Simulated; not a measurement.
# YbKSe2, PBE: a self-consistent calculation at fixed positions

Program: an electronic-structure code (development build), plane waves with its own PAW datasets. The cell is a known structure type with other elements put in, at an estimated volume. It was generated, and needn't be a real material.

## Input

Lengths are in Å, energies in eV and positions fractional. Keys for the starting density, mixing and convergence are left out.

```yaml
crystal:
  lattice:
    - [4.117857, 0.0, 0.0]
    - [-2.058928, 3.566171, 0.0]
    - [0.0, -2.377444, 7.469268]
  atoms:
    - { symbol: Yb, position: [0.5, 0.0, 0.5] }
    - { symbol: K, position: [0.0, 0.0, 0.0] }
    - { symbol: Se, position: [0.23444, 0.46888, 0.70332] }
    - { symbol: Se, position: [0.76556, 0.53112, 0.29668] }
kpoints:
  mp_grid: { grid: [5, 5, 3], shift: [0.0, 0.5, 0.0] }
magnetization:
  spin_polarized: false
scf:
  occupations: { method: cold, width: 0.0389 }
  lower_state_search: "off"
hamiltonian:
  pseudopotentials: { kind: paw }
  xc: pbe
basis:
  ecutwfc: 420
```

## Result

- Free energy: -26276.8739 eV per cell, -6569.2185 eV per atom (its zero depends on the PAW datasets)
- Energy extrapolated to zero smearing: -26276.8741 eV per cell
- Valence electrons: 65
- k-points at the start of the run: 24
- Spin: not polarised

Electrons near each atom are the smooth valence density's integral over a sphere (radii in Å: Yb 1.40, K 1.40, Se 1.40). The spheres may overlap, only waves up to 11 Å⁻¹ are summed, and the values aren't ionic charges.

| Atom | Electrons |
|---|---|
| Yb 1 | 22.00 |
| K 2 | 7.89 |
| Se 3 | 15.11 |
| Se 4 | 15.11 |

Long-wave Fourier components of the smooth valence density, as its integral over the cell times exp(-iG·r), in electrons:

| h k l | d, Å | Re | Im |
|---|---|---|---|
| 0 0 1 | 7.469 | -22.9 | 0.00 |
| 0 0 2 | 3.735 | 3.59 | 0.00 |
| 0 1 -1 | 3.522 | -9.70 | 0.00 |
| 1 0 0 | 3.522 | -9.70 | 0.00 |
| 1 -1 0 | 3.522 | -9.70 | 0.00 |
| 0 1 0 | 3.398 | -0.04 | 0.00 |
| 1 -1 1 | 3.398 | -0.02 | 0.00 |
| 1 0 -1 | 3.398 | -0.02 | 0.00 |
| 1 0 1 | 3.008 | 41.7 | 0.00 |
| 0 1 -2 | 3.008 | 41.7 | 0.00 |
| 1 -1 -1 | 3.008 | 41.7 | 0.00 |
| 0 1 1 | 2.791 | -1.19 | 0.00 |
| 1 0 -2 | 2.791 | -1.20 | 0.00 |
| 1 -1 2 | 2.791 | -1.20 | 0.00 |

This state isn't known to be the ground state.
